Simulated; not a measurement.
# Te2Ni2, a composed functional: a self-consistent calculation at fixed positions

Program: an electronic-structure code (development build), plane waves with its own PAW datasets. The cell is a known structure type with other elements put in, then strained and with its atoms displaced. It was generated, and needn't be a real material.

## Input

Lengths are in Å, energies in eV and positions fractional. Keys for the starting density, mixing and convergence are left out.

```yaml
crystal:
  lattice:
    - [3.701631, 9.7e-05, -0.014179]
    - [-1.850731, 3.21355, 0.008032]
    - [-0.023233, 0.001783, 6.033699]
  atoms:
    - { symbol: Te, position: [0.948803, 0.996827, 0.970759] }
    - { symbol: Te, position: [0.015181, 0.025866, 0.471835] }
    - { symbol: Ni, position: [0.45635, 0.710106, 0.270849] }
    - { symbol: Ni, position: [0.755342, 0.361759, 0.740257] }
kpoints:
  mp_grid: { grid: [6, 6, 3], shift: [0.0, 0.5, 0.0] }
magnetization:
  spin_polarized: false
scf:
  occupations: { method: gaussian, width: 0.1216 }
  lower_state_search: "off"
hamiltonian:
  pseudopotentials: { kind: paw }
  xc: { exchange: { rpw86: 0.86, slater: 0.14 }, correlation: lyp }
basis:
  ecutwfc: 420
```

## Result

- Free energy: -25678.2843 eV per cell, -6419.5711 eV per atom (its zero depends on the PAW datasets)
- Energy extrapolated to zero smearing: -25678.2738 eV per cell
- Valence electrons: 68
- k-points at the start of the run: 54
- Spin: not polarised

Electrons near each atom are the smooth valence density's integral over a sphere (radii in Å: Te 1.40, Ni 1.38). The spheres may overlap, only waves up to 11 Å⁻¹ are summed, and the values aren't ionic charges.

| Atom | Electrons |
|---|---|
| Te 1 | 14.38 |
| Te 2 | 14.52 |
| Ni 3 | 18.15 |
| Ni 4 | 17.99 |

Long-wave Fourier components of the smooth valence density, as its integral over the cell times exp(-iG·r), in electrons:

| h k l | d, Å | Re | Im |
|---|---|---|---|
| 0 0 1 | 6.034 | -3.20 | 0.21 |
| 0 1 0 | 3.214 | 7.15 | 1.48 |
| 1 0 0 | 3.208 | 6.15 | 12.5 |
| 1 -1 0 | 3.208 | 7.95 | 8.98 |
| 0 0 2 | 3.017 | -9.13 | 8.64 |
| 1 -1 -1 | 2.840 | -20.7 | 11.0 |
| 1 0 -1 | 2.840 | 18.7 | -9.94 |
| 0 1 1 | 2.837 | 23.7 | -4.76 |
| 0 1 -1 | 2.836 | -21.6 | 5.75 |
| 1 0 1 | 2.825 | -16.2 | 16.5 |
| 1 -1 1 | 2.824 | 21.2 | -9.46 |
| 1 -1 -2 | 2.205 | 26.3 | -7.41 |
| 1 0 -2 | 2.205 | 21.0 | -8.78 |
| 0 1 2 | 2.200 | 19.0 | 1.96 |

This state isn't known to be the ground state.
